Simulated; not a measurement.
# Tl2H6, PBE: a self-consistent calculation at fixed positions

Program: an electronic-structure code (development build), plane waves with its own PAW datasets. The cell is a known structure type with other elements put in, at an estimated volume. It was generated, and needn't be a real material.

## Input

Lengths are in Å, energies in eV and positions fractional. Keys for the starting density, mixing and convergence are left out.

```yaml
crystal:
  lattice:
    - [2.539068, 4.397787, 0.0]
    - [-2.539068, 4.397787, 0.0]
    - [0.0, -2.931858, 4.490658]
  atoms:
    - { symbol: Tl, position: [0.0, 0.0, 0.0] }
    - { symbol: Tl, position: [0.5, 0.5, 0.5] }
    - { symbol: H, position: [0.878, 0.622, 0.75] }
    - { symbol: H, position: [0.25, 0.878, 0.75] }
    - { symbol: H, position: [0.622, 0.25, 0.75] }
    - { symbol: H, position: [0.122, 0.378, 0.25] }
    - { symbol: H, position: [0.75, 0.122, 0.25] }
    - { symbol: H, position: [0.378, 0.75, 0.25] }
kpoints:
  mp_grid: { grid: [4, 4, 4], shift: [0.0, 0.0, 0.0] }
magnetization:
  spin_polarized: false
scf:
  occupations: { method: fermi_dirac }
  lower_state_search: "off"
hamiltonian:
  pseudopotentials: { kind: paw }
  xc: pbe
basis:
  ecutwfc: 420
```

## Result

- Free energy: -22978.6307 eV per cell, -2872.3288 eV per atom (its zero depends on the PAW datasets)
- Energy extrapolated to zero smearing: -22978.6186 eV per cell
- Valence electrons: 32
- k-points at the start of the run: 13
- Spin: not polarised

Electrons near each atom are the smooth valence density's integral over a sphere (radii in Å: Tl 1.40, H 0.66). The spheres may overlap, only waves up to 11 Å⁻¹ are summed, and the values aren't ionic charges.

| Atom | Electrons |
|---|---|
| Tl 1 | 11.43 |
| Tl 2 | 11.43 |
| H 3 | 0.63 |
| H 4 | 0.63 |
| H 5 | 0.63 |
| H 6 | 0.63 |
| H 7 | 0.63 |
| H 8 | 0.63 |

Long-wave Fourier components of the smooth valence density, as its integral over the cell times exp(-iG·r), in electrons:

| h k l | d, Å | Re | Im |
|---|---|---|---|
| 0 1 -1 | 3.682 | 17.2 | 0.00 |
| 1 0 -1 | 3.682 | 17.2 | 0.00 |
| 1 1 0 | 3.682 | 17.2 | 0.00 |
| 0 1 1 | 2.674 | 11.5 | 0.00 |
| 1 0 1 | 2.674 | 11.5 | 0.00 |
| 1 1 -2 | 2.674 | 11.5 | 0.00 |
| 1 2 -1 | 2.539 | 9.55 | 0.00 |
| 1 -1 0 | 2.539 | 9.55 | 0.00 |
| 2 1 -1 | 2.539 | 9.55 | 0.00 |
| 0 0 2 | 2.245 | 6.25 | 0.00 |
| 1 2 0 | 2.210 | 2.49 | 0.00 |
| 1 2 -2 | 2.210 | -2.49 | 0.00 |
| 1 -1 1 | 2.210 | 2.49 | 0.00 |
| 1 -1 -1 | 2.210 | -2.49 | 0.00 |

This state isn't known to be the ground state.
